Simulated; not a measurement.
# Ge2AuCaY2, r2SCAN: a self-consistent calculation at fixed positions

Program: an electronic-structure code (development build), plane waves with its own PAW datasets. The cell is a crystal's, with a point defect. It was generated, and needn't be a real material.

## Input

Lengths are in Å, energies in eV and positions fractional. Keys for the starting density, mixing and convergence are left out.

```yaml
crystal:
  lattice:
    - [2.1466, 3.806541, 0.077679]
    - [-2.281731, 3.884559, -0.011094]
    - [0.147122, 0.06371, 7.330291]
  atoms:
    - { symbol: Ge, position: [0.355977, 0.288942, 0.770829] }
    - { symbol: Ge, position: [0.694931, 0.653075, 0.338308] }
    - { symbol: Au, position: [0.362089, 0.261443, 0.251352] }
    - { symbol: Ca, position: [0.695722, 0.64949, 0.745877] }
    - { symbol: "Y", position: [0.975999, 0.019384, 0.011631] }
    - { symbol: "Y", position: [0.075995, 0.924177, 0.498794] }
kpoints:
  mp_grid: { grid: [5, 5, 3], shift: [0.0, 0.0, 0.0] }
magnetization:
  spin_polarized: false
scf:
  occupations: { method: methfessel_paxton, width: 0.2465 }
  lower_state_search: "off"
hamiltonian:
  pseudopotentials: { kind: paw }
  xc: r2scan
basis:
  ecutwfc: 500
```

## Result

- Free energy: -31312.3982 eV per cell, -5218.7330 eV per atom (its zero depends on the PAW datasets)
- Energy extrapolated to zero smearing: -31312.3948 eV per cell
- Valence electrons: 79
- k-points at the start of the run: 38
- Spin: not polarised

Electrons near each atom are the smooth valence density's integral over a sphere (radii in Å: Ge 1.40, Au 1.40, Ca 1.40, Y 1.40). The spheres may overlap, only waves up to 11 Å⁻¹ are summed, and the values aren't ionic charges.

| Atom | Electrons |
|---|---|
| Ge 1 | 13.31 |
| Ge 2 | 13.30 |
| Au 3 | 18.07 |
| Ca 4 | 8.96 |
| Y 5 | 8.87 |
| Y 6 | 9.05 |

Long-wave Fourier components of the smooth valence density, as its integral over the cell times exp(-iG·r), in electrons:

| h k l | d, Å | Re | Im |
|---|---|---|---|
| 0 0 1 | 7.325 | -5.57 | -7.43 |
| 0 1 0 | 3.895 | -1.32 | -8.08 |
| 1 1 0 | 3.843 | -13.6 | 4.23 |
| 1 0 0 | 3.776 | -9.41 | -4.77 |
| 0 0 2 | 3.663 | -22.8 | 11.5 |
| 0 1 -1 | 3.477 | 4.31 | -8.88 |
| 1 1 1 | 3.429 | 1.27 | 9.92 |
| 1 0 1 | 3.418 | 2.53 | -0.17 |
| 0 1 1 | 3.402 | 2.89 | -10.1 |
| 1 1 -1 | 3.378 | 3.69 | 1.81 |
| 1 0 -1 | 3.298 | 0.82 | -5.11 |
| 0 1 -2 | 2.704 | 20.9 | 18.9 |
| 1 0 2 | 2.688 | 18.5 | 0.09 |
| 1 1 2 | 2.676 | 31.4 | -13.3 |

This state isn't known to be the ground state.
